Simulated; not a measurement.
# Cl16Ag4Au4Pt, r2SCAN: a self-consistent calculation at fixed positions

Program: an electronic-structure code (development build), plane waves with its own PAW datasets. The cell is a crystal's, with a point defect. It was generated, and needn't be a real material.

## Input

Lengths are in Å, energies in eV and positions fractional. Keys for the starting density, mixing and convergence are left out.

```yaml
crystal:
  lattice:
    - [0.152318, 8.207228, 0.120265]
    - [3.174177, -1.913986, 5.651792]
    - [10.030793, -1.944065, -5.4123]
  atoms:
    - { symbol: Cl, position: [0.231835, 0.157293, 0.126323] }
    - { symbol: Cl, position: [0.726516, 0.116315, 0.124689] }
    - { symbol: Cl, position: [0.551891, 0.376937, 0.350257] }
    - { symbol: Cl, position: [0.077822, 0.406733, 0.355171] }
    - { symbol: Cl, position: [0.271447, 0.868028, 0.842831] }
    - { symbol: Cl, position: [0.748169, 0.882345, 0.844948] }
    - { symbol: Cl, position: [0.930141, 0.586392, 0.63475] }
    - { symbol: Cl, position: [0.439193, 0.648368, 0.635231] }
    - { symbol: Cl, position: [0.096213, 0.327752, 0.942728] }
    - { symbol: Cl, position: [0.59554, 0.34126, 0.920211] }
    - { symbol: Cl, position: [0.957224, 0.192224, 0.568638] }
    - { symbol: Cl, position: [0.43445, 0.183235, 0.571339] }
    - { symbol: Cl, position: [0.436684, 0.69691, 0.082145] }
    - { symbol: Cl, position: [0.895083, 0.614198, 0.098086] }
    - { symbol: Cl, position: [0.545688, 0.827736, 0.425702] }
    - { symbol: Cl, position: [0.034155, 0.815224, 0.414084] }
    - { symbol: Ag, position: [0.251686, 0.289516, 0.778628] }
    - { symbol: Ag, position: [0.751512, 0.23521, 0.748516] }
    - { symbol: Ag, position: [0.27829, 0.741948, 0.266915] }
    - { symbol: Ag, position: [0.747016, 0.77885, 0.24311] }
    - { symbol: Au, position: [0.003646, 0.042731, 0.036259] }
    - { symbol: Au, position: [0.48439, 0.928144, 0.97911] }
    - { symbol: Au, position: [0.489828, 0.466189, 0.498859] }
    - { symbol: Au, position: [0.991679, 0.493642, 0.4942] }
    - { symbol: Pt, position: [0.12134, 0.388884, 0.130338] }
kpoints:
  mp_grid: { grid: [3, 3, 2], shift: [0.0, 0.0, 0.0] }
magnetization:
  spin_polarized: false
scf:
  occupations: { method: methfessel_paxton, width: 0.2717 }
  lower_state_search: "off"
hamiltonian:
  pseudopotentials: { kind: paw }
  xc: r2scan
basis:
  ecutwfc: 500
```

## Result

- Free energy: -112940.2679 eV per cell, -4517.6107 eV per atom (its zero depends on the PAW datasets)
- Energy extrapolated to zero smearing: -112940.2700 eV per cell
- Valence electrons: 282
- k-points at the start of the run: 10
- Spin: not polarised

Electrons near each atom are the smooth valence density's integral over a sphere (radii in Å: Cl 1.28, Ag 1.40, Au 1.40, Pt 1.40). The spheres may overlap, only waves up to 11 Å⁻¹ are summed, and the values aren't ionic charges.

| Atom | Electrons |
|---|---|
| Cl 1 | 7.16 |
| Cl 2 | 6.19 |
| Cl 3 | 6.53 |
| Cl 4 | 6.62 |
| Cl 5 | 6.36 |
| Cl 6 | 6.17 |
| Cl 7 | 6.72 |
| Cl 8 | 6.31 |
| Cl 9 | 6.62 |
| Cl 10 | 6.13 |
| Cl 11 | 6.38 |
| Cl 12 | 6.57 |
| Cl 13 | 6.91 |
| Cl 14 | 6.16 |
| Cl 15 | 6.19 |
| Cl 16 | 6.27 |
| Ag 17 | 17.77 |
| Ag 18 | 17.84 |
| Ag 19 | 17.88 |
| Ag 20 | 17.85 |
| Au 21 | 18.41 |
| Au 22 | 18.47 |
| Au 23 | 18.64 |
| Au 24 | 18.94 |
| Pt 25 | 17.44 |

Long-wave Fourier components of the smooth valence density, as its integral over the cell times exp(-iG·r), in electrons:

| h k l | d, Å | Re | Im |
|---|---|---|---|
| 0 0 1 | 11.413 | 12.8 | -16.6 |
| 1 0 0 | 7.836 | 6.36 | -12.7 |
| 1 0 -1 | 6.957 | 14.7 | 4.80 |
| 0 1 0 | 6.521 | -19.0 | -12.3 |
| 1 0 1 | 6.056 | -1.10 | -20.9 |
| 1 -1 0 | 5.793 | -4.12 | 37.9 |
| 0 1 1 | 5.719 | 106 | -0.71 |
| 0 0 2 | 5.706 | 13.2 | -11.2 |
| 0 1 -1 | 5.606 | 4.57 | -12.3 |
| 1 -1 -1 | 5.460 | -6.94 | 29.6 |
| 1 0 -2 | 4.976 | 0.04 | 18.8 |
| 1 -1 1 | 4.915 | 16.2 | 17.1 |
| 1 1 0 | 4.480 | -17.6 | -6.12 |
| 1 -1 -2 | 4.358 | -13.2 | 2.71 |

This state isn't known to be the ground state.
